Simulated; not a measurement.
# VK3O8C, PBE +U: a self-consistent calculation at fixed positions

Program: an electronic-structure code (development build), plane waves with its own PAW datasets. The cell is a slab in vacuum. It was generated, and needn't be a real material.

## Input

Lengths are in Å, energies in eV and positions fractional. Keys for the starting density, mixing and convergence are left out.

```yaml
crystal:
  lattice:
    - [6.578053, 0.0, 0.0]
    - [2.191506, 5.323753, 0.0]
    - [0.0, 0.0, 22.2401129]
  atoms:
    - { symbol: V, position: [0.352863, 0.037153, 0.45854185], spin: 2.0 }
    - { symbol: K, position: [0.826141, 0.269321, 0.6178077] }
    - { symbol: K, position: [0.196198, 0.604764, 0.5593454] }
    - { symbol: K, position: [0.720497, 0.367378, 0.438154] }
    - { symbol: O, position: [0.271089, 0.330781, 0.43107651] }
    - { symbol: O, position: [0.562363, 0.141309, 0.5258764] }
    - { symbol: O, position: [0.560055, 0.729282, 0.52689789] }
    - { symbol: O, position: [0.767461, 0.836112, 0.59939701] }
    - { symbol: O, position: [0.111054, 0.989648, 0.4629522] }
    - { symbol: O, position: [0.39717, 0.847199, 0.38219231] }
    - { symbol: O, position: [0.150414, 0.090365, 0.51201564] }
    - { symbol: O, position: [0.609796, 0.937313, 0.40792079] }
    - { symbol: C, position: [0.608785, 0.884734, 0.54769339] }
kpoints:
  mp_grid: { grid: [3, 4, 1], shift: [0.5, 0.0, 0.0] }
magnetization:
  spin_polarized: true
scf:
  occupations: { method: fermi_dirac }
hamiltonian:
  pseudopotentials: { kind: paw }
  xc: pbe
  hubbard:
    sites: [{ species: V, l: d, u_eff: 5.91 }]
    projectors: all-electron-ortho-atomic
efield:
  axis: 3
  dipole_correction: true
basis:
  ecutwfc: 420
```

## Result

- Free energy: -12305.4633 eV per cell, -946.5741 eV per atom (its zero depends on the PAW datasets)
- Energy extrapolated to zero smearing: -12305.4292 eV per cell
- Valence electrons: 92
- k-points at the start of the run: 7
- Spin: collinear, with every site's spin moment under 0.01 μB

Electrons near each atom are the smooth valence density's integral over a sphere (radii in Å: V 1.40, K 1.40, O 0.95, C 1.06). The spheres may overlap, only waves up to 11 Å⁻¹ are summed, and the values aren't ionic charges.

| Atom | Electrons |
|---|---|
| V 1 | 14.63 |
| K 2 | 7.80 |
| K 3 | 7.81 |
| K 4 | 7.81 |
| O 5 | 5.62 |
| O 6 | 5.70 |
| O 7 | 6.13 |
| O 8 | 5.65 |
| O 9 | 6.03 |
| O 10 | 5.37 |
| O 11 | 6.07 |
| O 12 | 5.44 |
| C 13 | 5.42 |

Eigenvalues of the Hubbard occupation matrices (spin up; spin down):

- V 1 3d: 0.26 0.28 0.33 0.37 0.39; 0.26 0.28 0.33 0.37 0.39

Long-wave Fourier components of the smooth valence density, as its integral over the cell times exp(-iG·r), in electrons:

| h k l | d, Å | Re | Im |
|---|---|---|---|
| 0 0 1 | 22.240 | -82.4 | -1.79 |
| 0 0 2 | 11.120 | 57.7 | 4.08 |
| 0 0 3 | 7.413 | -27.8 | -6.53 |
| 1 0 0 | 6.083 | -16.7 | -3.52 |
| 1 0 1 | 5.867 | 5.91 | 13.6 |
| 1 0 -1 | 5.867 | 24.7 | -2.96 |
| 0 0 4 | 5.560 | 2.89 | 8.20 |
| 1 0 2 | 5.337 | 2.70 | -21.9 |
| 1 0 -2 | 5.337 | -26.0 | 2.78 |
| 0 1 0 | 5.324 | 22.9 | -3.18 |
| 0 1 1 | 5.178 | -21.8 | -1.93 |
| 0 1 -1 | 5.178 | -20.3 | 8.54 |
| 1 1 0 | 5.077 | -9.63 | -13.4 |
| 1 1 1 | 4.949 | 2.73 | 16.0 |

This state isn't known to be the ground state.
